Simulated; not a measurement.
# Pr2Se4, PBE: a self-consistent calculation at fixed positions

Program: an electronic-structure code (development build), plane waves with its own PAW datasets. The cell is a known structure type with other elements put in, then strained and with its atoms displaced. It was generated, and needn't be a real material.

## Input

Lengths are in Å, energies in eV and positions fractional. Keys for the starting density, mixing and convergence are left out.

```yaml
crystal:
  lattice:
    - [0.014129, 4.29258, 4.250191]
    - [4.240502, -0.000355, 4.264676]
    - [4.256074, 4.322635, -0.015927]
  atoms:
    - { symbol: Pr, position: [0.991633, 0.003266, 0.000394] }
    - { symbol: Pr, position: [0.235778, 0.240052, 0.240996] }
    - { symbol: Se, position: [0.609741, 0.635421, 0.63951] }
    - { symbol: Se, position: [0.13482, 0.620432, 0.635833] }
    - { symbol: Se, position: [0.619859, 0.631455, 0.125493] }
    - { symbol: Se, position: [0.632717, 0.119037, 0.629172] }
kpoints:
  mp_grid: { grid: [4, 4, 4], shift: [0.0, 0.5, 0.0] }
magnetization:
  spin_polarized: false
scf:
  occupations: { method: fermi_dirac }
  lower_state_search: "off"
hamiltonian:
  pseudopotentials: { kind: paw }
  xc: pbe
basis:
  ecutwfc: 420
```

## Result

- Free energy: -35746.9069 eV per cell, -5957.8178 eV per atom (its zero depends on the PAW datasets)
- Energy extrapolated to zero smearing: -35746.3846 eV per cell
- Valence electrons: 90
- k-points at the start of the run: 32
- Spin: not polarised

Electrons near each atom are the smooth valence density's integral over a sphere (radii in Å: Pr 1.40, Se 1.40). The spheres may overlap, only waves up to 11 Å⁻¹ are summed, and the values aren't ionic charges.

| Atom | Electrons |
|---|---|
| Pr 1 | 10.38 |
| Pr 2 | 10.37 |
| Se 3 | 14.82 |
| Se 4 | 14.82 |
| Se 5 | 14.83 |
| Se 6 | 14.81 |

Long-wave Fourier components of the smooth valence density, as the integral over the cell of the density times exp(-iG·r), in electrons:

| h k l | d, Å | Re | Im |
|---|---|---|---|
| 0 0 1 | 4.955 | -7.85 | 11.9 |
| 0 1 0 | 4.931 | -8.53 | 11.2 |
| 1 1 1 | 4.931 | -13.0 | -9.25 |
| 1 0 0 | 4.910 | -10.7 | 9.34 |
| 1 0 1 | 4.308 | 0.48 | -0.87 |
| 1 1 0 | 4.265 | 0.96 | -1.02 |
| 0 1 1 | 4.241 | -2.07 | -1.04 |
| 0 1 -1 | 3.042 | 11.3 | 0.98 |
| 1 1 2 | 3.033 | 11.0 | 0.99 |
| 2 1 1 | 3.020 | 11.0 | 2.84 |
| 1 -1 0 | 3.012 | 11.1 | 5.03 |
| 1 0 -1 | 3.008 | 11.0 | 1.78 |
| 1 2 1 | 3.007 | 10.9 | 1.64 |
| 1 0 2 | 2.602 | 17.4 | 18.8 |

This state isn't known to be the ground state. Spin polarisation was switched off, and a magnetic state may lie much lower.
